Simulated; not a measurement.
# YPd2Sn, r2SCAN: a self-consistent calculation at fixed positions

Program: an electronic-structure code (development build), plane waves with its own PAW datasets. The cell matches entry 1523933 of the Crystallography Open Database, at 1.004 times its volume per atom.

## Input

Lengths are in Å, energies in eV and positions fractional. Keys for the starting density, mixing and convergence are left out.

```yaml
crystal:
  lattice:
    - [0.0, 3.363928, 3.363928]
    - [3.363928, 0.0, 3.363928]
    - [3.363928, 3.363928, 0.0]
  atoms:
    - { symbol: "Y", position: [0.5, 0.5, 0.5] }
    - { symbol: Pd, position: [0.25, 0.25, 0.25] }
    - { symbol: Pd, position: [0.75, 0.75, 0.75] }
    - { symbol: Sn, position: [0.0, 0.0, 0.0] }
kpoints:
  mp_grid: { grid: [5, 5, 5], shift: [0.0, 0.0, 0.0] }
magnetization:
  spin_polarized: false
scf:
  occupations: { method: cold, width: 0.048 }
  lower_state_search: "off"
hamiltonian:
  pseudopotentials: { kind: paw }
  xc: r2scan
basis:
  ecutwfc: 500
```

## Result

- Free energy: -23873.3991 eV per cell, -5968.3498 eV per atom (its zero depends on the PAW datasets)
- Energy extrapolated to zero smearing: -23873.3978 eV per cell
- Valence electrons: 61
- k-points at the start of the run: 10
- Spin: not polarised

Electrons near each atom are the smooth valence density's integral over a sphere (radii in Å: Y 1.40, Pd 1.40, Sn 1.40). The spheres may overlap, only waves up to 11 Å⁻¹ are summed, and the values aren't ionic charges.

| Atom | Electrons |
|---|---|
| Y 1 | 8.94 |
| Pd 2 | 17.38 |
| Pd 3 | 17.38 |
| Sn 4 | 12.31 |

Long-wave Fourier components of the smooth valence density, as its integral over the cell times exp(-iG·r), in electrons:

| h k l | d, Å | Re | Im |
|---|---|---|---|
| 0 0 1 | 3.884 | 3.13 | 0.00 |
| 0 1 0 | 3.884 | 3.13 | 0.00 |
| 1 0 0 | 3.884 | 3.13 | 0.00 |
| 1 1 1 | 3.884 | 3.13 | 0.00 |
| 0 1 1 | 3.364 | -10.6 | 0.00 |
| 1 0 1 | 3.364 | -10.6 | 0.00 |
| 1 1 0 | 3.364 | -10.6 | 0.00 |
| 1 2 1 | 2.379 | 28.9 | 0.00 |
| 2 1 1 | 2.379 | 28.9 | 0.00 |
| 0 1 -1 | 2.379 | 28.9 | 0.00 |
| 1 0 -1 | 2.379 | 28.9 | 0.00 |
| 1 1 2 | 2.379 | 28.9 | 0.00 |
| 1 -1 0 | 2.379 | 28.9 | 0.00 |
| 0 1 2 | 2.029 | 2.39 | 0.00 |

This state isn't known to be the ground state.
